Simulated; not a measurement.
# Gd3Au3Ge3, PBE: a self-consistent calculation at fixed positions

Program: an electronic-structure code (development build), plane waves with its own PAW datasets. The cell is a known structure type with other elements put in, at an estimated volume. It was generated, and needn't be a real material.

## Input

Lengths are in Å, energies in eV and positions fractional. Keys for the starting density, mixing and convergence are left out.

```yaml
crystal:
  lattice:
    - [7.11055651, 0.0, 0.0]
    - [-3.55527875, 6.15792478, 0.0]
    - [0.0, 0.0, 4.2016928]
  atoms:
    - { symbol: Gd, position: [0.41674, 0.0, 0.0] }
    - { symbol: Gd, position: [0.58326, 0.58326, 0.0] }
    - { symbol: Gd, position: [0.0, 0.41674, 0.0] }
    - { symbol: Au, position: [0.75131, 0.0, 0.5] }
    - { symbol: Au, position: [0.24869, 0.24869, 0.5] }
    - { symbol: Au, position: [0.0, 0.75131, 0.5] }
    - { symbol: Ge, position: [0.6667, 0.3333, 0.5] }
    - { symbol: Ge, position: [0.3333, 0.6667, 0.5] }
    - { symbol: Ge, position: [0.0, 0.0, 0.0] }
kpoints:
  mp_grid: { grid: [3, 3, 4], shift: [0.0, 0.0, 0.0] }
magnetization:
  spin_polarized: true
scf:
  occupations: { method: fermi_dirac }
hamiltonian:
  pseudopotentials: { kind: paw }
  xc: pbe
basis:
  ecutwfc: 420
```

## Result

- Free energy: -80336.7633 eV per cell, -8926.3070 eV per atom (its zero depends on the PAW datasets)
- Energy extrapolated to zero smearing: -80336.7077 eV per cell
- Valence electrons: 153
- k-points at the start of the run: 12
- Spin: collinear
- Total spin moment of the cell: about 21.2 μB

Electrons near each atom are the smooth valence density's integral over a sphere (radii in Å: Gd 1.40, Au 1.40, Ge 1.40). The spheres may overlap, only waves up to 11 Å⁻¹ are summed, and the values aren't ionic charges. The spin moments are the program's own, from other spheres that don't overlap.

| Atom | Electrons | Spin moment, μB |
|---|---|---|
| Gd 1 | 15.75 | 6.96 |
| Gd 2 | 15.75 | 6.96 |
| Gd 3 | 15.75 | 6.96 |
| Au 4 | 17.91 | -0.01 |
| Au 5 | 17.91 | -0.01 |
| Au 6 | 17.91 | -0.01 |
| Ge 7 | 13.09 | -0.03 |
| Ge 8 | 13.09 | -0.03 |
| Ge 9 | 13.02 | -0.01 |

Long-wave Fourier components of the smooth valence density, as its integral over the cell times exp(-iG·r), in electrons:

| h k l | d, Å | Re | Im |
|---|---|---|---|
| 1 0 0 | 6.158 | 5.76 | 0.00 |
| 0 1 0 | 6.158 | 5.76 | 0.00 |
| 1 -1 0 | 6.158 | 5.75 | 0.00 |
| 0 0 1 | 4.202 | -15.9 | 0.00 |
| 1 1 0 | 3.555 | 4.13 | 4.36 |
| 2 -1 0 | 3.555 | 4.13 | -4.36 |
| 1 -2 0 | 3.555 | 4.13 | 4.36 |
| 0 1 1 | 3.471 | -0.93 | 0.00 |
| 0 1 -1 | 3.471 | -0.93 | 0.00 |
| 1 0 1 | 3.471 | -0.93 | 0.00 |
| 1 0 -1 | 3.471 | -0.93 | 0.00 |
| 1 -1 1 | 3.471 | -0.91 | 0.00 |
| 1 -1 -1 | 3.471 | -0.91 | 0.00 |
| 2 0 0 | 3.079 | 9.13 | 0.00 |

This state isn't known to be the ground state.
